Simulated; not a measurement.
# B2GdRh3, r2SCAN: a self-consistent calculation at fixed positions

Program: an electronic-structure code (development build), plane waves with its own PAW datasets. The cell matches entry 1510706 of the Crystallography Open Database, at 1.044 times its volume per atom.

## Input

Lengths are in Å, energies in eV and positions fractional. Keys for the starting density, mixing and convergence are left out.

```yaml
crystal:
  lattice:
    - [5.48046018, 0.0, 0.0]
    - [-2.74023009, 4.74622255, 0.0]
    - [0.0, 0.0, 3.15661523]
  atoms:
    - { symbol: B, position: [0.3333, 0.6667, 0.0] }
    - { symbol: B, position: [0.6666, 0.3333, 0.0] }
    - { symbol: Gd, position: [0.0, 0.0, 0.0] }
    - { symbol: Rh, position: [0.5, 0.0, 0.5] }
    - { symbol: Rh, position: [0.5, 0.5, 0.5] }
    - { symbol: Rh, position: [0.0, 0.5, 0.5] }
kpoints:
  mp_grid: { grid: [4, 4, 6], shift: [0.0, 0.0, 0.5] }
magnetization:
  spin_polarized: true
scf:
  occupations: { method: fermi_dirac }
hamiltonian:
  pseudopotentials: { kind: paw }
  xc: r2scan
basis:
  ecutwfc: 500
```

## Result

- Free energy: -28909.6069 eV per cell, -4818.2678 eV per atom (its zero depends on the PAW datasets)
- Energy extrapolated to zero smearing: -28909.5658 eV per cell
- Valence electrons: 75
- k-points at the start of the run: 21
- Spin: collinear
- Total spin moment of the cell: about 7.2 μB

Electrons near each atom are the smooth valence density's integral over a sphere (radii in Å: B 1.15, Gd 1.40, Rh 1.40). The spheres may overlap, only waves up to 11 Å⁻¹ are summed, and the values aren't ionic charges. The spin moments are the program's own, from other spheres that don't overlap.

| Atom | Electrons | Spin moment, μB |
|---|---|---|
| B 1 | 2.91 | -0.01 |
| B 2 | 2.91 | -0.01 |
| Gd 3 | 15.72 | 7.11 |
| Rh 4 | 16.58 | -0.04 |
| Rh 5 | 16.58 | -0.04 |
| Rh 6 | 16.58 | -0.04 |

Long-wave Fourier components of the smooth valence density, as its integral over the cell times exp(-iG·r), in electrons:

| h k l | d, Å | Re | Im |
|---|---|---|---|
| 0 1 0 | 4.746 | -2.21 | 0.00 |
| 1 0 0 | 4.746 | -2.21 | 0.00 |
| 1 -1 0 | 4.746 | -2.21 | 0.00 |
| 0 0 1 | 3.157 | -19.8 | 0.00 |
| 1 1 0 | 2.740 | 1.76 | 0.00 |
| 1 -2 0 | 2.740 | 1.76 | 0.00 |
| 2 -1 0 | 2.740 | 1.76 | 0.00 |
| 0 1 1 | 2.628 | 17.6 | 0.00 |
| 0 1 -1 | 2.628 | 17.6 | 0.00 |
| 1 0 1 | 2.628 | 17.6 | 0.00 |
| 1 0 -1 | 2.628 | 17.6 | 0.00 |
| 1 -1 1 | 2.628 | 17.6 | 0.00 |
| 1 -1 -1 | 2.628 | 17.6 | 0.00 |
| 0 2 0 | 2.373 | 32.5 | 0.00 |

This state isn't known to be the ground state.
